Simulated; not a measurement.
# O2Gd2S, PBE +U with spin-orbit coupling: a self-consistent calculation at fixed positions

Program: an electronic-structure code (development build), plane waves with its own PAW datasets. The cell is strained, with displaced atoms. It was generated, and needn't be a real material.

## Input

Lengths are in Å, energies in eV and positions fractional. Keys for the starting density, mixing and convergence are left out.

```yaml
crystal:
  lattice:
    - [1.94819, 3.271237, 0.021353]
    - [-1.879672, 3.231679, 0.00389]
    - [0.030219, 0.02522, 6.451386]
  atoms:
    - { symbol: O, position: [0.27175, 0.403266, 0.382302] }
    - { symbol: O, position: [0.667969, 0.684141, 0.615495] }
    - { symbol: Gd, position: [0.706972, 0.701891, 0.261437], spin: 7, spin_axis: [0.00468, 0.00391, 0.99998] }
    - { symbol: Gd, position: [0.355637, 0.320559, 0.721718], spin: -7, spin_axis: [0.00468, 0.00391, 0.99998] }
    - { symbol: S, position: [0.026238, 0.948109, 0.988324] }
kpoints:
  mp_grid: { grid: [5, 6, 3], shift: [0.0, 0.0, 0.5] }
magnetization:
  noncollinear: true
  spin_orbit: true
scf:
  occupations: { method: fermi_dirac }
hamiltonian:
  pseudopotentials: { kind: paw_fr }
  xc: pbe
  hubbard:
    projectors: all-electron-ortho-atomic
    sites: [{ species: Gd, l: f, u_eff: 6.54 }]
basis:
  ecutwfc: 420
```

## Result

- Free energy: -20730.6842 eV per cell, -4146.1368 eV per atom (its zero depends on the PAW datasets)
- Energy extrapolated to zero smearing: -20730.6842 eV per cell
- Valence electrons: 54
- k-points at the start of the run: 90
- Spin: spinor wavefunctions
- Total spin moment of the cell: about (0.0, 0.0, 0.0) μB

Electrons near each atom are the smooth valence density's integral over a sphere (radii in Å: O 0.95, Gd 1.40, S 1.32). The spheres may overlap, only waves up to 11 Å⁻¹ are summed, and the values aren't ionic charges. The spin moments are the program's own, under a smooth weight round each atom that overlaps its neighbours', so an atom can show some of a neighbour's spin and they needn't add up to the total.

| Atom | Electrons | Spin moment (x, y, z), μB |
|---|---|---|
| O 1 | 5.77 | 0.00, 0.00, 0.12 |
| O 2 | 5.74 | 0.00, 0.00, -0.11 |
| Gd 3 | 15.95 | 0.08, 0.10, 6.66 |
| Gd 4 | 15.91 | -0.08, -0.10, -6.66 |
| S 5 | 5.59 | 0.00, 0.00, 0.00 |

Eigenvalues of the Hubbard occupation matrices (spin and orbital together):

- Gd 3 4f: 0.00 0.00 0.00 0.01 0.01 0.01 0.02 1.00 1.00 1.00 1.00 1.00 1.00 1.00
- Gd 4 4f: 0.00 0.01 0.01 0.01 0.01 0.01 0.01 1.00 1.00 1.00 1.00 1.00 1.00 1.00

Long-wave Fourier components of the smooth valence density, as the integral over the cell of the density times exp(-iG·r), in electrons:

| h k l | d, Å | Re | Im |
|---|---|---|---|
| 0 0 1 | 6.451 | -7.27 | 0.13 |
| 1 0 0 | 3.329 | -9.97 | 0.85 |
| 0 1 0 | 3.268 | -11.1 | 3.29 |
| 1 1 0 | 3.251 | -16.4 | 4.86 |
| 0 0 2 | 3.225 | -17.3 | -1.83 |
| 1 0 1 | 2.972 | 18.5 | -3.73 |
| 1 0 -1 | 2.944 | -6.14 | 5.04 |
| 0 1 -1 | 2.920 | -6.70 | 0.39 |
| 1 1 1 | 2.912 | -1.91 | 2.80 |
| 0 1 1 | 2.911 | 21.8 | 0.76 |
| 1 1 -1 | 2.894 | 16.8 | -4.82 |
| 1 0 2 | 2.330 | 11.6 | 1.05 |
| 1 0 -2 | 2.303 | 4.31 | -4.77 |
| 0 1 -2 | 2.300 | 4.65 | 0.40 |

This state isn't known to be the ground state.
